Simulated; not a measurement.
# H4Hf2, r2SCAN: a self-consistent calculation at fixed positions

Program: an electronic-structure code (development build), plane waves with its own PAW datasets. The cell is strained, with displaced atoms. It was generated, and needn't be a real material.

## Input

Lengths are in Å, energies in eV and positions fractional. Keys for the starting density, mixing and convergence are left out.

```yaml
crystal:
  lattice:
    - [-3.360992, -0.021089, 4.240258]
    - [1.793811, -1.738128, 2.21891]
    - [1.772071, 1.67356, 2.184753]
  atoms:
    - { symbol: H, position: [0.123211, 0.617144, 0.629068] }
    - { symbol: H, position: [0.625519, 0.125387, 0.127555] }
    - { symbol: H, position: [0.379903, 0.881665, 0.884142] }
    - { symbol: H, position: [0.874137, 0.380527, 0.3732] }
    - { symbol: Hf, position: [0.995212, 0.004158, 0.999007] }
    - { symbol: Hf, position: [0.503062, 0.492156, 0.500231] }
kpoints:
  mp_grid: { grid: [4, 6, 6], shift: [0.5, 0.5, 0.0] }
magnetization:
  spin_polarized: false
scf:
  occupations: { method: methfessel_paxton, width: 0.0451 }
  lower_state_search: "off"
hamiltonian:
  pseudopotentials: { kind: paw }
  xc: r2scan
basis:
  ecutwfc: 500
```

## Result

- Free energy: -31533.0278 eV per cell, -5255.5046 eV per atom (its zero depends on the PAW datasets)
- Energy extrapolated to zero smearing: -31533.0278 eV per cell
- Valence electrons: 56
- k-points at the start of the run: 72
- Spin: not polarised

Electrons near each atom are the smooth valence density's integral over a sphere (radii in Å: H 0.66, Hf 1.40). The spheres may overlap, only waves up to 11 Å⁻¹ are summed, and the values aren't ionic charges.

| Atom | Electrons |
|---|---|
| H 1 | 0.76 |
| H 2 | 0.77 |
| H 3 | 0.76 |
| H 4 | 0.77 |
| Hf 5 | 24.18 |
| Hf 6 | 24.19 |

Long-wave Fourier components of the smooth valence density, as its integral over the cell times exp(-iG·r), in electrons:

| h k l | d, Å | Re | Im |
|---|---|---|---|
| 1 0 0 | 5.280 | -0.02 | 1.14 |
| 0 1 0 | 2.932 | -0.01 | -1.33 |
| 0 0 1 | 2.875 | 0.04 | 0.10 |
| 0 1 1 | 2.764 | 32.9 | 0.46 |
| 1 1 1 | 2.703 | -0.03 | -0.38 |
| 1 1 0 | 2.702 | 32.1 | 0.55 |
| 1 0 1 | 2.651 | 31.7 | 0.25 |
| 2 0 0 | 2.640 | 31.6 | 0.34 |
| 1 -1 0 | 2.444 | 27.4 | -0.19 |
| 1 0 -1 | 2.415 | 27.2 | 0.05 |
| 1 -1 -1 | 2.255 | 0.01 | 1.59 |
| 2 1 1 | 2.159 | 24.4 | 0.74 |
| 2 1 0 | 2.088 | -0.01 | 0.36 |
| 2 0 1 | 2.062 | 0.03 | 1.39 |

This state isn't known to be the ground state.
